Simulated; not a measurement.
# Sr4Pd4In2, HSE06: a self-consistent calculation at fixed positions

Program: an electronic-structure code (development build), plane waves with its own PAW datasets. The cell is strained, with displaced atoms. It was generated, and needn't be a real material.

## Input

Lengths are in Å, energies in eV and positions fractional. Keys for the starting density, mixing and convergence are left out.

```yaml
crystal:
  lattice:
    - [-0.005363, 5.961516, 0.018694]
    - [5.280889, -2.985417, -0.091613]
    - [2.103979, -0.026745, -7.983883]
  atoms:
    - { symbol: Sr, position: [0.473288, 0.702663, 0.646885] }
    - { symbol: Sr, position: [0.780768, 0.297057, 0.85707] }
    - { symbol: Sr, position: [0.488583, 0.291585, 0.353093] }
    - { symbol: Sr, position: [0.214055, 0.684547, 0.147027] }
    - { symbol: Pd, position: [0.2904, 0.265963, 0.008825] }
    - { symbol: Pd, position: [0.011256, 0.739103, 0.487956] }
    - { symbol: Pd, position: [0.706069, 0.735231, 0.006222] }
    - { symbol: Pd, position: [0.011004, 0.285595, 0.481258] }
    - { symbol: In, position: [0.105601, 0.962423, 0.754528] }
    - { symbol: In, position: [0.869554, 0.988772, 0.239556] }
kpoints:
  mp_grid: { grid: [2, 2, 2], shift: [0, 0, 0] }
magnetization:
  spin_polarized: false
scf:
  occupations: { method: fermi_dirac }
hamiltonian:
  pseudopotentials: { kind: paw }
  xc: hse06
basis:
  ecutwfc: 420
```

## Result

The hybrid ran on the mesh above. Its free energy and density were then corrected to a 4×4×3 mesh, by adding the change that a PBE run showed between the two meshes.

- Free energy: -53298.4674 eV per cell, -5329.8467 eV per atom (its zero depends on the PAW datasets)
- Valence electrons: 138
- k-points at the start of the run: 8
- Spin: not polarised

Electrons near each atom are the smooth valence density's integral over a sphere (radii in Å: Sr 1.40, Pd 1.40, In 1.40). The spheres may overlap, only waves up to 11 Å⁻¹ are summed, and the values aren't ionic charges.

| Atom | Electrons |
|---|---|
| Sr 1 | 8.04 |
| Sr 2 | 8.04 |
| Sr 3 | 8.07 |
| Sr 4 | 8.08 |
| Pd 5 | 17.35 |
| Pd 6 | 17.36 |
| Pd 7 | 17.40 |
| Pd 8 | 17.31 |
| In 9 | 11.53 |
| In 10 | 11.61 |

Long-wave Fourier components of the smooth valence density, as its integral over the cell times exp(-iG·r), in electrons:

| h k l | d, Å | Re | Im |
|---|---|---|---|
| 0 0 1 | 7.950 | 1.41 | -4.98 |
| 1 -1 0 | 5.143 | 29.3 | 0.27 |
| 1 0 0 | 5.142 | 27.0 | -2.79 |
| 0 1 0 | 5.083 | 4.23 | 3.21 |
| 0 1 1 | 4.928 | -1.12 | 0.34 |
| 1 -1 -1 | 4.628 | 17.9 | 3.99 |
| 1 0 1 | 4.602 | -23.8 | 1.91 |
| 1 0 -1 | 4.081 | -29.3 | 4.74 |
| 1 -1 1 | 4.063 | 29.7 | -2.04 |
| 0 0 2 | 3.975 | 30.4 | 2.14 |
| 0 1 -1 | 3.838 | 4.26 | -1.18 |
| 0 1 2 | 3.645 | -0.53 | -2.79 |
| 1 -1 -2 | 3.386 | 0.78 | 3.62 |
| 1 0 2 | 3.366 | -1.03 | 2.81 |

This state isn't known to be the ground state.
